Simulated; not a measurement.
# Pd3LuB, PBE: a self-consistent calculation at fixed positions

Program: an electronic-structure code (development build), plane waves with its own PAW datasets. The cell matches entry 1511229 of the Crystallography Open Database, at 1.049 times its volume per atom.

## Input

Lengths are in Å, energies in eV and positions fractional. Keys for the starting density, mixing and convergence are left out.

```yaml
crystal:
  lattice:
    - [4.155274, 0.0, 0.0]
    - [0.0, 4.155274, 0.0]
    - [0.0, 0.0, 4.155274]
  atoms:
    - { symbol: Pd, position: [0.0, 0.5, 0.5] }
    - { symbol: Pd, position: [0.5, 0.0, 0.5] }
    - { symbol: Pd, position: [0.5, 0.5, 0.0] }
    - { symbol: Lu, position: [0.0, 0.0, 0.0] }
    - { symbol: B, position: [0.5, 0.5, 0.5] }
kpoints:
  mp_grid: { grid: [4, 4, 4], shift: [0.5, 0.5, 0.5] }
magnetization:
  spin_polarized: false
scf:
  occupations: { method: fermi_dirac }
  lower_state_search: "off"
hamiltonian:
  pseudopotentials: { kind: paw }
  xc: pbe
basis:
  ecutwfc: 420
```

## Result

- Free energy: -35809.6766 eV per cell, -7161.9353 eV per atom (its zero depends on the PAW datasets)
- Energy extrapolated to zero smearing: -35809.6250 eV per cell
- Valence electrons: 82
- k-points at the start of the run: 4
- Spin: not polarised

Electrons near each atom are the smooth valence density's integral over a sphere (radii in Å: Pd 1.40, Lu 1.40, B 1.15). The spheres may overlap, only waves up to 11 Å⁻¹ are summed, and the values aren't ionic charges.

| Atom | Electrons |
|---|---|
| Pd 1 | 17.67 |
| Pd 2 | 17.67 |
| Pd 3 | 17.67 |
| Lu 4 | 22.89 |
| B 5 | 3.42 |

Long-wave Fourier components of the smooth valence density, as its integral over the cell times exp(-iG·r), in electrons:

| h k l | d, Å | Re | Im |
|---|---|---|---|
| 0 0 1 | 4.155 | 3.85 | 0.00 |
| 0 1 0 | 4.155 | 3.85 | 0.00 |
| 1 0 0 | 4.155 | 3.85 | 0.00 |
| 0 1 1 | 2.938 | 6.78 | 0.00 |
| 0 1 -1 | 2.938 | 6.78 | 0.00 |
| 1 0 1 | 2.938 | 6.78 | 0.00 |
| 1 0 -1 | 2.938 | 6.78 | 0.00 |
| 1 1 0 | 2.938 | 6.78 | 0.00 |
| 1 -1 0 | 2.938 | 6.78 | 0.00 |
| 1 1 1 | 2.399 | 42.0 | 0.00 |
| 1 1 -1 | 2.399 | 42.0 | 0.00 |
| 1 -1 1 | 2.399 | 42.0 | 0.00 |
| 1 -1 -1 | 2.399 | 42.0 | 0.00 |
| 0 0 2 | 2.078 | 36.9 | 0.00 |

This state isn't known to be the ground state.
